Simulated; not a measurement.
# Ge2Al2Nd, PBE: a self-consistent calculation at fixed positions

Program: an electronic-structure code (development build), plane waves with its own PAW datasets. The cell is strained, with displaced atoms. It was generated, and needn't be a real material.

## Input

Lengths are in Å, energies in eV and positions fractional. Keys for the starting density, mixing and convergence are left out.

```yaml
crystal:
  lattice:
    - [2.263388, 3.867778, -0.009201]
    - [-2.229609, 3.848275, 0.041798]
    - [-0.081617, 0.030119, 6.898461]
  atoms:
    - { symbol: Ge, position: [0.311579, 0.388561, 0.269389] }
    - { symbol: Ge, position: [0.678867, 0.650206, 0.720621] }
    - { symbol: Al, position: [0.29725, 0.370707, 0.640361] }
    - { symbol: Al, position: [0.688659, 0.620198, 0.369877] }
    - { symbol: Nd, position: [0.009374, 0.979562, 0.986077] }
kpoints:
  mp_grid: { grid: [5, 5, 3], shift: [0.5, 0.5, 0.0] }
magnetization:
  spin_polarized: false
scf:
  occupations: { method: fermi_dirac }
  lower_state_search: "off"
hamiltonian:
  pseudopotentials: { kind: paw }
  xc: pbe
basis:
  ecutwfc: 420
```

## Result

- Free energy: -16995.8852 eV per cell, -3399.1770 eV per atom (its zero depends on the PAW datasets)
- Energy extrapolated to zero smearing: -16995.5451 eV per cell
- Valence electrons: 48
- k-points at the start of the run: 38
- Spin: not polarised

Electrons near each atom are the smooth valence density's integral over a sphere (radii in Å: Ge 1.40, Al 1.40, Nd 1.40). The spheres may overlap, only waves up to 11 Å⁻¹ are summed, and the values aren't ionic charges.

| Atom | Electrons |
|---|---|
| Ge 1 | 13.07 |
| Ge 2 | 13.13 |
| Al 3 | 2.04 |
| Al 4 | 2.08 |
| Nd 5 | 11.48 |

Long-wave Fourier components of the smooth valence density, as its integral over the cell times exp(-iG·r), in electrons:

| h k l | d, Å | Re | Im |
|---|---|---|---|
| 0 0 1 | 6.897 | 4.89 | 1.00 |
| 1 0 0 | 3.897 | -1.12 | -0.83 |
| 0 1 0 | 3.867 | -8.02 | 2.91 |
| 1 1 0 | 3.858 | -1.10 | 1.35 |
| 0 0 2 | 3.448 | -12.6 | 0.11 |
| 1 0 -1 | 3.416 | 26.9 | -1.22 |
| 0 1 1 | 3.409 | -3.96 | 2.78 |
| 1 1 1 | 3.380 | 26.8 | -0.06 |
| 1 0 1 | 3.370 | -8.62 | -0.84 |
| 1 1 -1 | 3.354 | -8.63 | 2.19 |
| 0 1 -1 | 3.338 | 24.1 | -2.30 |
| 0 1 2 | 2.606 | 20.4 | 0.71 |
| 1 0 -2 | 2.603 | 7.50 | -1.25 |
| 1 1 2 | 2.582 | 7.17 | 1.25 |

This state isn't known to be the ground state.
